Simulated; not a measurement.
# SnRb2I6B, PBE: a self-consistent calculation at fixed positions

Program: an electronic-structure code (development build), plane waves with its own PAW datasets. The cell is a crystal's, with a point defect. It was generated, and needn't be a real material.

## Input

Lengths are in Å, energies in eV and positions fractional. Keys for the starting density, mixing and convergence are left out.

```yaml
crystal:
  lattice:
    - [-0.150566, 5.799674, 5.825211]
    - [5.528051, -0.101834, 5.776479]
    - [5.607102, 5.829992, -0.180885]
  atoms:
    - { symbol: Sn, position: [0.991269, 0.974699, 0.012584] }
    - { symbol: Rb, position: [0.245768, 0.258198, 0.251507] }
    - { symbol: Rb, position: [0.717662, 0.790173, 0.749462] }
    - { symbol: I, position: [0.751101, 0.228436, 0.255011] }
    - { symbol: I, position: [0.227278, 0.7471, 0.278487] }
    - { symbol: I, position: [0.242344, 0.751284, 0.781405] }
    - { symbol: I, position: [0.747162, 0.237303, 0.778233] }
    - { symbol: I, position: [0.236478, 0.235505, 0.779053] }
    - { symbol: I, position: [0.780082, 0.749952, 0.227209] }
    - { symbol: B, position: [0.576815, 0.484692, 0.423892] }
kpoints:
  mp_grid: { grid: [3, 3, 3], shift: [0.0, 0.0, 0.0] }
magnetization:
  spin_polarized: false
scf:
  occupations: { method: fermi_dirac }
  lower_state_search: "off"
hamiltonian:
  pseudopotentials: { kind: paw }
  xc: pbe
basis:
  ecutwfc: 420
```

## Result

- Free energy: -57795.1237 eV per cell, -5779.5124 eV per atom (its zero depends on the PAW datasets)
- Energy extrapolated to zero smearing: -57795.0825 eV per cell
- Valence electrons: 137
- k-points at the start of the run: 14
- Spin: not polarised

Electrons near each atom are the smooth valence density's integral over a sphere (radii in Å: Sn 1.40, Rb 1.40, I 1.40, B 1.15). The spheres may overlap, only waves up to 11 Å⁻¹ are summed, and the values aren't ionic charges.

| Atom | Electrons |
|---|---|
| Sn 1 | 12.43 |
| Rb 2 | 7.43 |
| Rb 3 | 7.43 |
| I 4 | 15.14 |
| I 5 | 15.09 |
| I 6 | 15.18 |
| I 7 | 15.12 |
| I 8 | 15.10 |
| I 9 | 15.19 |
| B 10 | 2.06 |

Long-wave Fourier components of the smooth valence density, as its integral over the cell times exp(-iG·r), in electrons:

| h k l | d, Å | Re | Im |
|---|---|---|---|
| 0 0 1 | 6.803 | 17.3 | -2.31 |
| 1 0 0 | 6.761 | 15.5 | 1.43 |
| 0 1 0 | 6.679 | 15.5 | 1.67 |
| 1 1 1 | 6.526 | 14.7 | 1.16 |
| 1 1 0 | 5.887 | 29.0 | 8.54 |
| 1 0 1 | 5.864 | 29.3 | -3.84 |
| 0 1 1 | 5.639 | 28.9 | 2.71 |
| 0 1 -1 | 4.203 | -1.93 | -2.92 |
| 1 0 -1 | 4.156 | -2.41 | 5.02 |
| 2 1 1 | 4.108 | -2.24 | 2.94 |
| 1 -1 0 | 4.092 | -3.06 | -1.22 |
| 1 1 2 | 4.038 | -1.27 | 9.04 |
| 1 2 1 | 3.993 | -2.38 | -0.25 |
| 1 1 -1 | 3.593 | 0.29 | 3.73 |

This state isn't known to be the ground state.
